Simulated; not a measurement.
# Mg3Tl3, r2SCAN: a self-consistent calculation at fixed positions

Program: an electronic-structure code (development build), plane waves with its own PAW datasets. The cell is a slab in vacuum. It was generated, and needn't be a real material.

## Input

Lengths are in Å, energies in eV and positions fractional. Keys for the starting density, mixing and convergence are left out.

```yaml
crystal:
  lattice:
    - [3.70371, 0.0, 0.0]
    - [0.130638, 3.439675, 0.0]
    - [0.0, 0.0, 20.59674]
  atoms:
    - { symbol: Mg, position: [0.012391, 0.99865, 0.139591] }
    - { symbol: Mg, position: [0.991458, 0.073075, 0.315701] }
    - { symbol: Mg, position: [0.951893, 0.151554, 0.496419] }
    - { symbol: Tl, position: [0.502987, 0.501538, 0.038428] }
    - { symbol: Tl, position: [0.479375, 0.589592, 0.228289] }
    - { symbol: Tl, position: [0.57057, 0.630103, 0.403571] }
kpoints:
  mp_grid: { grid: [5, 5, 1], shift: [0.5, 0.5, 0.0] }
magnetization:
  spin_polarized: false
scf:
  occupations: { method: methfessel_paxton, width: 0.0425 }
  lower_state_search: "off"
hamiltonian:
  pseudopotentials: { kind: paw }
  xc: r2scan
basis:
  ecutwfc: 500
```

## Result

- Free energy: -40153.9039 eV per cell, -6692.3173 eV per atom (its zero depends on the PAW datasets)
- Energy extrapolated to zero smearing: -40153.9034 eV per cell
- Valence electrons: 69
- k-points at the start of the run: 13
- Spin: not polarised

Electrons near each atom are the smooth valence density's integral over a sphere (radii in Å: Mg 1.40, Tl 1.40). The spheres may overlap, only waves up to 11 Å⁻¹ are summed, and the values aren't ionic charges.

| Atom | Electrons |
|---|---|
| Mg 1 | 8.79 |
| Mg 2 | 8.83 |
| Mg 3 | 8.70 |
| Tl 4 | 11.22 |
| Tl 5 | 11.39 |
| Tl 6 | 11.39 |

Long-wave Fourier components of the smooth valence density, as its integral over the cell times exp(-iG·r), in electrons:

| h k l | d, Å | Re | Im |
|---|---|---|---|
| 0 0 1 | 20.597 | -3.88 | -39.9 |
| 0 0 2 | 10.298 | 4.65 | 0.56 |
| 0 0 3 | 6.866 | -1.67 | -10.2 |
| 0 0 4 | 5.149 | 6.70 | -0.93 |
| 0 0 5 | 4.119 | 0.47 | -6.19 |
| 1 0 0 | 3.701 | -1.72 | 4.78 |
| 1 0 1 | 3.643 | -7.40 | -4.37 |
| 1 0 -1 | 3.643 | -9.36 | -7.14 |
| 1 0 2 | 3.483 | -5.72 | 2.02 |
| 1 0 -2 | 3.483 | 3.12 | 6.80 |
| 0 1 0 | 3.440 | -1.68 | 0.93 |
| 0 0 6 | 3.433 | 5.81 | -5.31 |
| 0 1 1 | 3.393 | -1.89 | 2.86 |
| 0 1 -1 | 3.393 | -10.6 | 3.63 |

This state isn't known to be the ground state.
